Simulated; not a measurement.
# Pt5Sb4Fe3, PBE: a self-consistent calculation at fixed positions

Program: an electronic-structure code (development build), plane waves with its own PAW datasets. The cell is a crystal's, with a point defect. It was generated, and needn't be a real material.

## Input

Lengths are in Å, energies in eV and positions fractional. Keys for the starting density, mixing and convergence are left out.

```yaml
crystal:
  lattice:
    - [6.316005, -0.012531, -0.01509]
    - [-0.012531, 6.707196, -0.067514]
    - [-0.01509, -0.067514, 6.649801]
  atoms:
    - { symbol: Pt, position: [0.002163, 0.02262, 0.016289] }
    - { symbol: Pt, position: [0.517599, 0.997735, 0.512582] }
    - { symbol: Pt, position: [0.48981, 0.511237, 0.998615] }
    - { symbol: Pt, position: [0.993879, 0.488791, 0.523233] }
    - { symbol: Sb, position: [0.392408, 0.371432, 0.370352] }
    - { symbol: Sb, position: [0.136232, 0.617132, 0.894317] }
    - { symbol: Sb, position: [0.873688, 0.122076, 0.651912] }
    - { symbol: Sb, position: [0.610319, 0.883211, 0.114632] }
    - { symbol: Fe, position: [0.62565, 0.623908, 0.632687] }
    - { symbol: Fe, position: [0.879119, 0.364005, 0.11579] }
    - { symbol: Fe, position: [0.115759, 0.890059, 0.354211] }
    - { symbol: Pt, position: [0.412928, 0.095599, 0.874136] }
kpoints:
  mp_grid: { grid: [3, 3, 3], shift: [0.5, 0.0, 0.0] }
magnetization:
  spin_polarized: false
scf:
  occupations: { method: fermi_dirac }
  lower_state_search: "off"
hamiltonian:
  pseudopotentials: { kind: paw }
  xc: pbe
basis:
  ecutwfc: 420
```

## Result

- Free energy: -101986.9787 eV per cell, -8498.9149 eV per atom (its zero depends on the PAW datasets)
- Energy extrapolated to zero smearing: -101986.5469 eV per cell
- Valence electrons: 198
- k-points at the start of the run: 14
- Spin: not polarised

Electrons near each atom are the smooth valence density's integral over a sphere (radii in Å: Pt 1.40, Sb 1.40, Fe 1.40). The spheres may overlap, only waves up to 11 Å⁻¹ are summed, and the values aren't ionic charges.

| Atom | Electrons |
|---|---|
| Pt 1 | 16.98 |
| Pt 2 | 16.99 |
| Pt 3 | 17.03 |
| Pt 4 | 16.85 |
| Sb 5 | 12.95 |
| Sb 6 | 13.08 |
| Sb 7 | 13.06 |
| Sb 8 | 13.09 |
| Fe 9 | 15.16 |
| Fe 10 | 15.18 |
| Fe 11 | 15.08 |
| Pt 12 | 16.90 |

Long-wave Fourier components of the smooth valence density, as its integral over the cell times exp(-iG·r), in electrons:

| h k l | d, Å | Re | Im |
|---|---|---|---|
| 0 1 0 | 6.706 | 4.75 | -3.54 |
| 0 0 1 | 6.649 | 7.16 | 3.57 |
| 1 0 0 | 6.316 | -4.71 | 3.21 |
| 0 1 -1 | 4.770 | 2.44 | -0.95 |
| 0 1 1 | 4.675 | 1.27 | -5.01 |
| 1 -1 0 | 4.607 | -5.47 | 3.50 |
| 1 0 -1 | 4.590 | 4.55 | 3.79 |
| 1 1 0 | 4.589 | 1.15 | -6.59 |
| 1 0 1 | 4.568 | -4.96 | -11.0 |
| 1 1 -1 | 3.808 | 19.9 | 7.39 |
| 1 -1 1 | 3.805 | 7.72 | 0.92 |
| 1 -1 -1 | 3.768 | 15.9 | 9.79 |
| 1 1 1 | 3.747 | 21.0 | -10.3 |
| 0 2 0 | 3.353 | 54.1 | -2.43 |

This state isn't known to be the ground state.
